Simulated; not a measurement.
# Pd2B2Lu, r2SCAN: a self-consistent calculation at fixed positions

Program: an electronic-structure code (development build), plane waves with its own PAW datasets. The cell is disordered. It was generated, and needn't be a real material.

## Input

Lengths are in Å, energies in eV and positions fractional. Keys for the starting density, mixing and convergence are left out.

```yaml
crystal:
  lattice:
    - [4.28774, 0.539503, -0.74227]
    - [0.109864, 3.862339, -0.511281]
    - [0.601452, -0.652152, 4.091652]
  atoms:
    - { symbol: Pd, position: [0.716795, 0.758259, 0.473145] }
    - { symbol: Pd, position: [0.447837, 0.422606, 0.988543] }
    - { symbol: B, position: [0.974732, 0.655346, 0.938927] }
    - { symbol: B, position: [0.901275, 0.128148, 0.887723] }
    - { symbol: Lu, position: [0.156935, 0.154517, 0.40549] }
kpoints:
  mp_grid: { grid: [4, 5, 5], shift: [0.0, 0.0, 0.5] }
magnetization:
  spin_polarized: false
scf:
  occupations: { method: gaussian, width: 0.1623 }
  lower_state_search: "off"
hamiltonian:
  pseudopotentials: { kind: paw }
  xc: r2scan
basis:
  ecutwfc: 500
```

## Result

- Free energy: -29028.2514 eV per cell, -5805.6503 eV per atom (its zero depends on the PAW datasets)
- Energy extrapolated to zero smearing: -29028.2405 eV per cell
- Valence electrons: 67
- k-points at the start of the run: 51
- Spin: not polarised

Electrons near each atom are the smooth valence density's integral over a sphere (radii in Å: Pd 1.40, B 1.15, Lu 1.40). The spheres may overlap, only waves up to 11 Å⁻¹ are summed, and the values aren't ionic charges.

| Atom | Electrons |
|---|---|
| Pd 1 | 17.66 |
| Pd 2 | 17.69 |
| B 3 | 2.81 |
| B 4 | 2.98 |
| Lu 5 | 23.24 |

Long-wave Fourier components of the smooth valence density, as its integral over the cell times exp(-iG·r), in electrons:

| h k l | d, Å | Re | Im |
|---|---|---|---|
| 1 0 0 | 4.320 | -1.68 | -6.00 |
| 0 0 1 | 4.021 | -13.0 | -10.5 |
| 0 1 0 | 3.691 | -0.01 | -8.52 |
| 0 1 -1 | 3.192 | -14.2 | 0.97 |
| 1 1 0 | 3.069 | -9.63 | -8.56 |
| 1 0 1 | 2.949 | -20.7 | -6.81 |
| 1 0 -1 | 2.938 | -7.93 | 2.13 |
| 1 1 -1 | 2.759 | 32.7 | 16.5 |
| 1 -1 0 | 2.601 | 35.5 | 0.97 |
| 1 -1 1 | 2.410 | -12.1 | -13.0 |
| 0 1 1 | 2.409 | -20.5 | -8.54 |
| 1 1 1 | 2.211 | 10.7 | 23.4 |
| 2 0 0 | 2.160 | -5.52 | -9.96 |
| 2 1 0 | 2.016 | -12.8 | -15.7 |

This state isn't known to be the ground state.
